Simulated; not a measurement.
# ErBr2, PBE: a self-consistent calculation at fixed positions

Program: an electronic-structure code (development build), plane waves with its own PAW datasets. The system is an isolated atom, molecule or cluster in a periodic box.

## Input

Lengths are in Å, energies in eV and positions fractional. Keys for the starting density, mixing and convergence are left out.

```yaml
crystal:
  lattice:
    - [15.652389, 0.0, 0.0]
    - [0.0, 12.99596, 0.0]
    - [0.0, 0.0, 11.900414]
  atoms:
    - { symbol: Er, position: [0.497855183, 0.512206504, 0.496156806], spin: 3 }
    - { symbol: Br, position: [0.667243814, 0.599227046, 0.562332109] }
    - { symbol: Br, position: [0.332756186, 0.400772954, 0.437667891] }
kpoints:
  mp_grid: { grid: [1, 1, 1], shift: [0.0, 0.0, 0.0] }
magnetization:
  spin_polarized: true
scf:
  occupations: { method: fermi_dirac }
hamiltonian:
  pseudopotentials: { kind: paw }
  xc: pbe
basis:
  ecutwfc: 420
```

## Result

- Free energy: -17655.8465 eV per cell, -5885.2822 eV per atom (its zero depends on the PAW datasets)
- Energy extrapolated to zero smearing: -17655.7371 eV per cell
- Valence electrons: 36
- k-points at the start of the run: 1
- Spin: collinear
- Total spin moment of the cell: about 2.2 μB

Electrons near each atom are the smooth valence density's integral over a sphere (radii in Å: Er 1.40, Br 1.40). The spheres may overlap, only waves up to 11 Å⁻¹ are summed, and the values aren't ionic charges. The spin moments are the program's own, from other spheres that don't overlap.

| Atom | Electrons | Spin moment, μB |
|---|---|---|
| Er 1 | 19.80 | 2.15 |
| Br 2 | 6.00 | 0.00 |
| Br 3 | 6.00 | 0.00 |

Long-wave Fourier components of the smooth valence density, as its integral over the cell times exp(-iG·r), in electrons:

| h k l | d, Å | Re | Im |
|---|---|---|---|
| 1 0 0 | 15.652 | -27.9 | -0.28 |
| 0 1 0 | 12.996 | -32.0 | 1.56 |
| 0 0 1 | 11.900 | -33.4 | -0.49 |
| 1 1 0 | 9.999 | 18.8 | -1.25 |
| 1 -1 0 | 9.999 | 32.6 | 1.82 |
| 1 0 1 | 9.473 | 21.9 | 0.75 |
| 1 0 -1 | 9.473 | 30.9 | -0.21 |
| 0 1 1 | 8.777 | 27.0 | -1.04 |
| 0 1 -1 | 8.777 | 32.9 | -2.01 |
| 2 0 0 | 7.826 | 13.2 | 0.52 |
| 1 1 1 | 7.655 | -13.6 | 0.75 |
| 1 1 -1 | 7.655 | -23.4 | 1.70 |
| 1 -1 1 | 7.655 | -28.4 | -2.24 |
| 1 -1 -1 | 7.655 | -32.5 | -1.30 |

This state isn't known to be the ground state.
